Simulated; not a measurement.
# Ag2Te4Ga2F6CdPt, a composed functional: a self-consistent calculation at fixed positions

Program: an electronic-structure code (development build), plane waves with its own PAW datasets. The cell is a stack of two films. It was generated, and needn't be a real material.

## Input

Lengths are in Å, energies in eV and positions fractional. Keys for the starting density, mixing and convergence are left out.

```yaml
crystal:
  lattice:
    - [5.542998, -0.004871, 0.040071]
    - [2.766442, 5.977929, 0.086996]
    - [0.077864, 0.125338, 10.752208]
  atoms:
    - { symbol: Ag, position: [0.549356, 0.998133, 0.594307] }
    - { symbol: Ag, position: [0.607819, 0.816518, 0.102397] }
    - { symbol: Te, position: [0.504303, 0.54128, 0.211554] }
    - { symbol: Te, position: [0.223647, 0.105038, 0.064149] }
    - { symbol: Te, position: [0.114983, 0.315427, 0.512655] }
    - { symbol: Te, position: [0.777591, 0.960622, 0.328529] }
    - { symbol: Ga, position: [0.901144, 0.221315, 0.26318] }
    - { symbol: Ga, position: [0.191036, 0.612944, 0.446743] }
    - { symbol: F, position: [0.326492, 0.92076, 0.680266] }
    - { symbol: F, position: [0.354829, 0.743146, 0.890668] }
    - { symbol: F, position: [0.830618, 0.842537, 0.81659] }
    - { symbol: F, position: [0.966264, 0.190977, 0.857618] }
    - { symbol: F, position: [0.519055, 0.145038, 0.938635] }
    - { symbol: F, position: [0.426381, 0.315587, 0.729536] }
    - { symbol: Cd, position: [0.633189, 0.546153, 0.781174] }
    - { symbol: Pt, position: [0.981609, 0.899355, 0.918484] }
kpoints:
  mp_grid: { grid: [4, 3, 2], shift: [0.5, 0.0, 0.5] }
magnetization:
  spin_polarized: false
scf:
  occupations: { method: fermi_dirac }
  lower_state_search: "off"
hamiltonian:
  pseudopotentials: { kind: paw }
  xc: { exchange: r2scan, correlation: pbe }
basis:
  ecutwfc: 500
```

## Result

- Free energy: -76408.0102 eV per cell, -4775.5006 eV per atom (its zero depends on the PAW datasets)
- Energy extrapolated to zero smearing: -76407.8745 eV per cell
- Valence electrons: 208
- k-points at the start of the run: 12
- Spin: not polarised

Electrons near each atom are the smooth valence density's integral over a sphere (radii in Å: Ag 1.40, Te 1.40, Ga 1.40, F 0.96, Cd 1.40, Pt 1.40). The spheres may overlap, only waves up to 11 Å⁻¹ are summed, and the values aren't ionic charges.

| Atom | Electrons |
|---|---|
| Ag 1 | 18.54 |
| Ag 2 | 18.50 |
| Te 3 | 14.30 |
| Te 4 | 14.34 |
| Te 5 | 14.22 |
| Te 6 | 14.31 |
| Ga 7 | 12.47 |
| Ga 8 | 11.97 |
| F 9 | 6.85 |
| F 10 | 6.85 |
| F 11 | 7.27 |
| F 12 | 6.75 |
| F 13 | 6.68 |
| F 14 | 6.67 |
| Cd 15 | 18.54 |
| Pt 16 | 18.56 |

Long-wave Fourier components of the smooth valence density, as its integral over the cell times exp(-iG·r), in electrons:

| h k l | d, Å | Re | Im |
|---|---|---|---|
| 0 0 1 | 10.749 | 15.6 | 8.74 |
| 0 1 0 | 5.979 | 31.0 | 9.42 |
| 0 0 2 | 5.375 | -6.91 | 5.85 |
| 0 1 1 | 5.277 | 12.9 | 17.8 |
| 0 1 -1 | 5.175 | 20.7 | 14.9 |
| 1 0 0 | 5.032 | -20.4 | 11.1 |
| 1 1 0 | 5.025 | -4.21 | -10.6 |
| 1 1 1 | 4.592 | 20.0 | -25.7 |
| 1 0 1 | 4.564 | 0.55 | -0.02 |
| 1 0 -1 | 4.551 | -10.0 | 21.0 |
| 1 1 -1 | 4.513 | 17.6 | -16.9 |
| 0 1 2 | 4.043 | 17.8 | -9.78 |
| 0 1 -2 | 3.952 | 28.1 | 7.48 |
| 1 1 2 | 3.713 | -66.5 | 57.2 |

This state isn't known to be the ground state.
